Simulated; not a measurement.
# Ru2Ge2Pr, a composed functional: a self-consistent calculation at fixed positions

Program: an electronic-structure code (development build), plane waves with its own PAW datasets. The cell is a known structure type with other elements put in, at an estimated volume. It was generated, and needn't be a real material.

## Input

Lengths are in Å, energies in eV and positions fractional. Keys for the starting density, mixing and convergence are left out.

```yaml
crystal:
  lattice:
    - [0.0, 4.310151, 0.0]
    - [4.310151, 0.0, 0.0]
    - [2.155075, 2.155075, -5.011662]
  atoms:
    - { symbol: Ru, position: [0.75, 0.25, 0.5] }
    - { symbol: Ru, position: [0.25, 0.75, 0.5] }
    - { symbol: Ge, position: [0.38, 0.38, 0.24] }
    - { symbol: Ge, position: [0.62, 0.62, 0.76] }
    - { symbol: Pr, position: [0.0, 0.0, 0.0] }
kpoints:
  mp_grid: { grid: [3, 3, 2], shift: [0, 0, 0] }
magnetization:
  spin_polarized: false
scf:
  occupations: { method: cold, width: 0.0776 }
hamiltonian:
  pseudopotentials: { kind: paw }
  xc: { exchange: pbesol, correlation: pbesol, exx: { coeff: 0.162 } }
basis:
  ecutwfc: 420
```

## Result

The hybrid ran on the mesh above. Its free energy and density were then corrected to a 5×5×4 mesh, by adding the change that a PBEsol run showed between the two meshes.

- Free energy: -27041.9530 eV per cell, -5408.3906 eV per atom (its zero depends on the PAW datasets)
- Valence electrons: 73
- Spin: not polarised

Electrons near each atom are the smooth valence density's integral over a sphere (radii in Å: Ru 1.40, Ge 1.40, Pr 1.40). The spheres may overlap, only waves up to 11 Å⁻¹ are summed, and the values aren't ionic charges.

| Atom | Electrons |
|---|---|
| Ru 1 | 15.25 |
| Ru 2 | 15.25 |
| Ge 3 | 13.36 |
| Ge 4 | 13.36 |
| Pr 5 | 10.30 |

Long-wave Fourier components of the smooth valence density, as its integral over the cell times exp(-iG·r), in electrons:

| h k l | d, Å | Re | Im |
|---|---|---|---|
| 0 0 1 | 5.012 | -15.8 | 0.00 |
| 0 1 0 | 3.960 | -8.46 | 0.00 |
| 0 1 1 | 3.960 | -8.46 | 0.00 |
| 1 0 0 | 3.960 | -8.47 | 0.00 |
| 1 0 1 | 3.960 | -8.47 | 0.00 |
| 1 -1 0 | 3.048 | 5.54 | 0.00 |
| 1 1 1 | 3.048 | 5.53 | 0.00 |
| 0 1 2 | 2.641 | 15.9 | 0.00 |
| 0 1 -1 | 2.641 | 15.9 | 0.00 |
| 1 0 2 | 2.641 | 15.9 | 0.00 |
| 1 0 -1 | 2.641 | 15.9 | 0.00 |
| 1 1 0 | 2.604 | 22.2 | 0.00 |
| 1 1 2 | 2.604 | 22.1 | 0.00 |
| 1 -1 1 | 2.604 | 22.2 | 0.00 |

This state isn't known to be the ground state.
